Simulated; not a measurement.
# Ti2O4, r2SCAN: a self-consistent calculation at fixed positions

Program: an electronic-structure code (development build), plane waves with its own PAW datasets. The cell is strained, with displaced atoms. It was generated, and needn't be a real material.

## Input

Lengths are in Å, energies in eV and positions fractional. Keys for the starting density, mixing and convergence are left out.

```yaml
crystal:
  lattice:
    - [-1.78777687, 1.86863831, 4.78146718]
    - [1.92815204, -1.74962252, 4.78995702]
    - [1.83219723, 1.79404288, -4.73416122]
  atoms:
    - { symbol: Ti, position: [0.99982601, 0.00220881, 0.01103794], spin: 1.0 }
    - { symbol: Ti, position: [0.73876171, 0.23284559, 0.48909131], spin: 1.0 }
    - { symbol: O, position: [0.18993838, 0.18101693, 0.00622509], spin: 0.0 }
    - { symbol: O, position: [0.96744263, 0.45013105, 0.54196432], spin: 0.0 }
    - { symbol: O, position: [0.57726648, 0.05511973, 0.49789395], spin: 0.0 }
    - { symbol: O, position: [0.82231938, 0.8203227, 0.00101372], spin: 0.0 }
kpoints:
  mp_grid: { grid: [5, 5, 7], shift: [0.0, 0.0, 0.5] }
magnetization:
  spin_polarized: true
scf:
  occupations: { method: fermi_dirac, width: 0.1077 }
hamiltonian:
  pseudopotentials: { kind: paw }
  xc: r2scan
basis:
  ecutwfc: 500
```

## Result

- Free energy: -7289.3896 eV per cell, -1214.8983 eV per atom (its zero depends on the PAW datasets)
- Energy extrapolated to zero smearing: -7289.3896 eV per cell
- Valence electrons: 48
- k-points at the start of the run: 88
- Spin: collinear, with every site's spin moment under 0.01 μB

Electrons near each atom are the smooth valence density's integral over a sphere (radii in Å: Ti 1.40, O 0.95). The spheres may overlap, only waves up to 11 Å⁻¹ are summed, and the values aren't ionic charges.

| Atom | Electrons |
|---|---|
| Ti 1 | 13.02 |
| Ti 2 | 12.77 |
| O 3 | 5.94 |
| O 4 | 5.85 |
| O 5 | 5.99 |
| O 6 | 5.94 |

Long-wave Fourier components of the smooth valence density, as its integral over the cell times exp(-iG·r), in electrons:

| h k l | d, Å | Re | Im |
|---|---|---|---|
| 1 1 -1 | 4.783 | 0.52 | -0.57 |
| 0 1 0 | 3.533 | 13.0 | -11.3 |
| 1 0 -1 | 3.464 | 11.9 | -12.0 |
| 1 0 0 | 3.448 | 11.8 | 10.9 |
| 0 1 -1 | 3.391 | 11.3 | 12.6 |
| 0 0 1 | 2.654 | 0.14 | -0.06 |
| 1 -1 0 | 2.592 | 0.07 | 1.11 |
| 1 2 -1 | 2.467 | -3.24 | -0.81 |
| 2 1 -1 | 2.435 | 0.80 | 1.96 |
| 2 1 -2 | 2.397 | -2.57 | -0.53 |
| 2 2 -2 | 2.392 | 9.78 | 1.99 |
| 1 2 -2 | 2.376 | -1.27 | 2.16 |
| 1 1 0 | 2.359 | 0.82 | 2.10 |
| 1 1 -2 | 2.284 | 2.40 | 0.54 |

This state isn't known to be the ground state.
